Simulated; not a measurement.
# Tl2Nd2, PBE +U: a self-consistent calculation at fixed positions

Program: an electronic-structure code (development build), plane waves with its own PAW datasets. The cell matches entry 1523864 of the Crystallography Open Database, at 1.006 times its volume per atom.

## Input

Lengths are in Å, energies in eV and positions fractional. Keys for the starting density, mixing and convergence are left out.

```yaml
crystal:
  lattice:
    - [3.85515375, 0.0, 3.85515375]
    - [0.0, 3.85515375, 0.0]
    - [3.85515375, 0.0, -3.85515375]
  atoms:
    - { symbol: Tl, position: [0.0, 0.5, 0.5] }
    - { symbol: Tl, position: [0.5, 0.5, 0.0] }
    - { symbol: Nd, position: [0.0, 0.0, 0.0], spin: 3.0 }
    - { symbol: Nd, position: [0.5, 0.0, 0.5], spin: -3.0 }
kpoints:
  mp_grid: { grid: [4, 5, 4], shift: [0.5, 0.5, 0.5] }
magnetization:
  spin_polarized: true
scf:
  occupations: { method: fermi_dirac }
hamiltonian:
  pseudopotentials: { kind: paw }
  xc: pbe
  hubbard: { projectors: atomic, sites: [{ species: Nd, l: f, u_eff: 6.54 }] }
basis:
  ecutwfc: 420
```

## Result

- Free energy: -37550.2211 eV per cell, -9387.5553 eV per atom (its zero depends on the PAW datasets)
- Energy extrapolated to zero smearing: -37550.1825 eV per cell
- Valence electrons: 54
- k-points at the start of the run: 40 (the crystal's symmetry wasn't imposed)
- Spin: collinear
- Total spin moment of the cell: about 0.0 μB

Electrons near each atom are the smooth valence density's integral over a sphere (radii in Å: Tl 1.40, Nd 1.40). The spheres may overlap, only waves up to 11 Å⁻¹ are summed, and the values aren't ionic charges. The spin moments are the program's own, from other spheres that don't overlap.

| Atom | Electrons | Spin moment, μB |
|---|---|---|
| Tl 1 | 11.40 | 0.00 |
| Tl 2 | 11.40 | 0.00 |
| Nd 3 | 11.46 | 3.15 |
| Nd 4 | 11.46 | -3.15 |

Long-wave Fourier components of the smooth valence density, as its integral over the cell times exp(-iG·r), in electrons:

| h k l | d, Å | Re | Im |
|---|---|---|---|
| 0 1 0 | 3.855 | -0.54 | 0.00 |
| 1 0 1 | 3.855 | -0.55 | 0.00 |
| 1 0 -1 | 3.855 | -0.55 | 0.00 |
| 0 0 2 | 2.726 | 23.6 | 0.00 |
| 1 1 1 | 2.726 | 23.6 | 0.00 |
| 1 1 -1 | 2.726 | 23.6 | 0.00 |
| 1 -1 1 | 2.726 | 23.6 | 0.00 |
| 1 -1 -1 | 2.726 | 23.6 | 0.00 |
| 2 0 0 | 2.726 | 23.6 | 0.00 |
| 0 1 2 | 2.226 | -0.97 | 0.00 |
| 0 1 -2 | 2.226 | -0.98 | 0.00 |
| 2 1 0 | 2.226 | -0.98 | 0.00 |
| 2 -1 0 | 2.226 | -0.98 | 0.00 |
| 0 2 0 | 1.928 | 12.8 | 0.00 |

This state isn't known to be the ground state. An open f shell has many self-consistent states, and a run often ends in a higher one.
